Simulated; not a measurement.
# F6FeYb, PBE with spin-orbit coupling: a self-consistent calculation at fixed positions

Program: an electronic-structure code (development build), plane waves with its own PAW datasets. The cell is a known structure type with other elements put in, then strained and with its atoms displaced. It was generated, and needn't be a real material.

## Input

Lengths are in Å, energies in eV and positions fractional. Keys for the starting density, mixing and convergence are left out.

```yaml
crystal:
  lattice:
    - [2.749607, 4.750644, -0.003121]
    - [-2.744896, 4.747923, 0.0003]
    - [-0.004561, -3.167613, 4.79818]
  atoms:
    - { symbol: F, position: [0.345185, 0.176376, 0.257835] }
    - { symbol: F, position: [0.744106, 0.352054, 0.264455] }
    - { symbol: F, position: [0.177277, 0.734762, 0.259555] }
    - { symbol: F, position: [0.640746, 0.831673, 0.734226] }
    - { symbol: F, position: [0.261365, 0.650048, 0.738117] }
    - { symbol: F, position: [0.834829, 0.253495, 0.736403] }
    - { symbol: Fe, position: [0.015516, 0.987497, 0.002884] }
    - { symbol: Yb, position: [0.502609, 0.496468, 0.489739] }
kpoints:
  mp_grid: { grid: [4, 4, 4], shift: [0.5, 0.5, 0.0] }
magnetization:
  noncollinear: true
  spin_orbit: true
scf:
  occupations: { method: fermi_dirac }
hamiltonian:
  pseudopotentials: { kind: paw_fr }
  xc: pbe
basis:
  ecutwfc: 420
```

## Result

- Free energy: -23143.6481 eV per cell, -2892.9560 eV per atom (its zero depends on the PAW datasets)
- Energy extrapolated to zero smearing: -23143.4099 eV per cell
- Valence electrons: 82
- k-points at the start of the run: 32
- Spin: spinor wavefunctions, with every site's spin moment under 0.01 μB

Electrons near each atom are the smooth valence density's integral over a sphere (radii in Å: F 0.96, Fe 1.40, Yb 1.40). The spheres may overlap, only waves up to 11 Å⁻¹ are summed, and the values aren't ionic charges.

| Atom | Electrons |
|---|---|
| F 1 | 6.73 |
| F 2 | 6.74 |
| F 3 | 6.74 |
| F 4 | 6.72 |
| F 5 | 6.70 |
| F 6 | 6.70 |
| Fe 7 | 15.02 |
| Yb 8 | 23.11 |

Long-wave Fourier components of the smooth valence density, as its integral over the cell times exp(-iG·r), in electrons:

| h k l | d, Å | Re | Im |
|---|---|---|---|
| 0 0 1 | 4.797 | -9.36 | -1.51 |
| 1 0 0 | 4.516 | -8.64 | -1.50 |
| 0 1 0 | 4.515 | -8.67 | 0.46 |
| 1 1 -1 | 4.511 | -8.68 | 1.14 |
| 1 0 -1 | 3.971 | 39.6 | -2.73 |
| 0 1 -1 | 3.965 | 39.7 | -0.38 |
| 1 1 0 | 3.963 | 39.7 | -0.63 |
| 0 1 1 | 2.870 | 19.5 | 2.70 |
| 1 1 -2 | 2.869 | 19.3 | -1.80 |
| 1 0 1 | 2.868 | 19.5 | -1.09 |
| 1 -1 0 | 2.747 | 12.9 | -1.38 |
| 2 1 -1 | 2.744 | 13.3 | -2.44 |
| 1 2 -1 | 2.742 | 12.8 | 0.28 |
| 1 0 -2 | 2.464 | -3.23 | 1.80 |

A later search on this cell and these settings reached a state 296 meV per atom lower, so the state above isn't the ground state.
